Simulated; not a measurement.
# S4La2Rb2, r2SCAN: a self-consistent calculation at fixed positions

Program: an electronic-structure code (development build), plane waves with its own PAW datasets. The cell is a slab in vacuum. It was generated, and needn't be a real material.

## Input

Lengths are in Å, energies in eV and positions fractional. Keys for the starting density, mixing and convergence are left out.

```yaml
crystal:
  lattice:
    - [4.449044, 0.0, 0.0]
    - [0.192038, -8.326887, 0.0]
    - [0.0, 0.0, 22.33572838]
  atoms:
    - { symbol: S, position: [0.884066, 0.595503, 0.4527957] }
    - { symbol: S, position: [0.400723, 0.44486, 0.61809899] }
    - { symbol: S, position: [0.38547, 0.184805, 0.46967528] }
    - { symbol: S, position: [0.838832, 0.011984, 0.6194438] }
    - { symbol: La, position: [0.374089, 0.456333, 0.3805562] }
    - { symbol: La, position: [0.873782, 0.338879, 0.54315003] }
    - { symbol: Rb, position: [0.854275, 0.959576, 0.38193557] }
    - { symbol: Rb, position: [0.360135, 0.808878, 0.53746125] }
kpoints:
  mp_grid: { grid: [4, 2, 1], shift: [0.5, 0.0, 0.0] }
magnetization:
  spin_polarized: false
scf:
  occupations: { method: fermi_dirac }
  lower_state_search: "off"
hamiltonian:
  pseudopotentials: { kind: paw }
  xc: r2scan
efield:
  axis: 3
  dipole_correction: true
basis:
  ecutwfc: 500
```

## Result

- Free energy: -22716.7963 eV per cell, -2839.5995 eV per atom (its zero depends on the PAW datasets)
- Energy extrapolated to zero smearing: -22716.6162 eV per cell
- Valence electrons: 64
- k-points at the start of the run: 4
- Spin: not polarised

Electrons near each atom are the smooth valence density's integral over a sphere (radii in Å: S 1.32, La 1.40, Rb 1.40). The spheres may overlap, only waves up to 11 Å⁻¹ are summed, and the values aren't ionic charges.

| Atom | Electrons |
|---|---|
| S 1 | 5.31 |
| S 2 | 5.14 |
| S 3 | 5.26 |
| S 4 | 4.95 |
| La 5 | 8.05 |
| La 6 | 8.08 |
| Rb 7 | 7.45 |
| Rb 8 | 7.46 |

Long-wave Fourier components of the smooth valence density, as the integral over the cell of the density times exp(-iG·r), in electrons:

| h k l | d, Å | Re | Im |
|---|---|---|---|
| 0 0 1 | 22.336 | -53.4 | -2.94 |
| 0 0 2 | 11.168 | 28.3 | 3.03 |
| 0 1 0 | 8.327 | -5.52 | -5.44 |
| 0 1 1 | 7.802 | 6.19 | 5.95 |
| 0 1 -1 | 7.802 | 3.34 | 3.02 |
| 0 0 3 | 7.445 | -3.10 | -0.25 |
| 0 1 2 | 6.676 | -5.17 | -4.16 |
| 0 1 -2 | 6.676 | -0.96 | -0.40 |
| 0 0 4 | 5.584 | -10.8 | -3.50 |
| 0 1 3 | 5.550 | 3.01 | 1.50 |
| 0 1 -3 | 5.550 | -0.24 | -1.12 |
| 0 1 4 | 4.638 | -0.35 | 0.21 |
| 0 1 -4 | 4.638 | 0.05 | 1.39 |
| 0 0 5 | 4.467 | 11.0 | 6.37 |

This state isn't known to be the ground state.
